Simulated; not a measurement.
# Tb2O4, r2SCAN +U: a self-consistent calculation at fixed positions

Program: an electronic-structure code (development build), plane waves with its own PAW datasets. The cell is a known structure type with other elements put in, at an estimated volume. It was generated, and needn't be a real material.

## Input

Lengths are in Å, energies in eV and positions fractional. Keys for the starting density, mixing and convergence are left out.

```yaml
crystal:
  lattice:
    - [2.55206681, 2.55206681, 0.0]
    - [-2.55206681, 2.55206681, 0.0]
    - [0.0, 0.0, 5.10413362]
  atoms:
    - { symbol: Tb, position: [0.0, 0.0, 0.0], spin: 7.0 }
    - { symbol: Tb, position: [0.5, 0.5, 0.5], spin: 7.0 }
    - { symbol: O, position: [0.5, 0.0, 0.25] }
    - { symbol: O, position: [0.0, 0.5, 0.75] }
    - { symbol: O, position: [0.5, 0.0, 0.75] }
    - { symbol: O, position: [0.0, 0.5, 0.25] }
kpoints:
  mp_grid: { grid: [5, 5, 4], shift: [0.5, 0.5, 0.0] }
magnetization:
  spin_polarized: true
scf:
  occupations: { method: fermi_dirac, width: 0.0366 }
  lower_state_search: full
hamiltonian:
  pseudopotentials: { kind: paw }
  xc: r2scan
  hubbard:
    projectors: all-electron-ortho-atomic
    sites: [{ species: Tb, l: f, u_eff: 4.91 }]
basis:
  ecutwfc: 500
```

## Result

- Free energy: -22195.1294 eV per cell, -3699.1882 eV per atom (its zero depends on the PAW datasets)
- Energy extrapolated to zero smearing: -22195.1294 eV per cell
- Valence electrons: 62
- k-points at the start of the run: 51 (the crystal's symmetry wasn't imposed)
- Spin: collinear
- Total spin moment of the cell: about 0.0 μB

Electrons near each atom are the smooth valence density's integral over a sphere (radii in Å: Tb 1.40, O 0.95). The spheres may overlap, only waves up to 11 Å⁻¹ are summed, and the values aren't ionic charges. The spin moments are the program's own, from other spheres that don't overlap.

| Atom | Electrons | Spin moment, μB |
|---|---|---|
| Tb 1 | 16.98 | -6.61 |
| Tb 2 | 16.98 | 6.61 |
| O 3 | 5.85 | 0.00 |
| O 4 | 5.85 | 0.00 |
| O 5 | 5.85 | 0.00 |
| O 6 | 5.85 | 0.00 |

Long-wave Fourier components of the smooth valence density, as its integral over the cell times exp(-iG·r), in electrons:

| h k l | d, Å | Re | Im |
|---|---|---|---|
| 0 1 1 | 2.947 | 22.3 | 0.00 |
| 0 1 -1 | 2.947 | 22.3 | 0.00 |
| 1 0 1 | 2.947 | 22.3 | 0.00 |
| 1 0 -1 | 2.947 | 22.3 | 0.00 |
| 0 0 2 | 2.552 | 3.32 | 0.00 |
| 1 1 0 | 2.552 | 3.33 | 0.00 |
| 1 -1 0 | 2.552 | 3.33 | 0.00 |
| 0 2 0 | 1.805 | 23.1 | 0.00 |
| 1 1 2 | 1.805 | 23.1 | 0.00 |
| 1 1 -2 | 1.805 | 23.1 | 0.00 |
| 1 -1 2 | 1.805 | 23.1 | 0.00 |
| 1 -1 -2 | 1.805 | 23.1 | 0.00 |
| 2 0 0 | 1.805 | 23.1 | 0.00 |
| 0 1 3 | 1.539 | 9.34 | 0.00 |

This state isn't known to be the ground state. An open f shell has many self-consistent states, and a run often ends in a higher one.
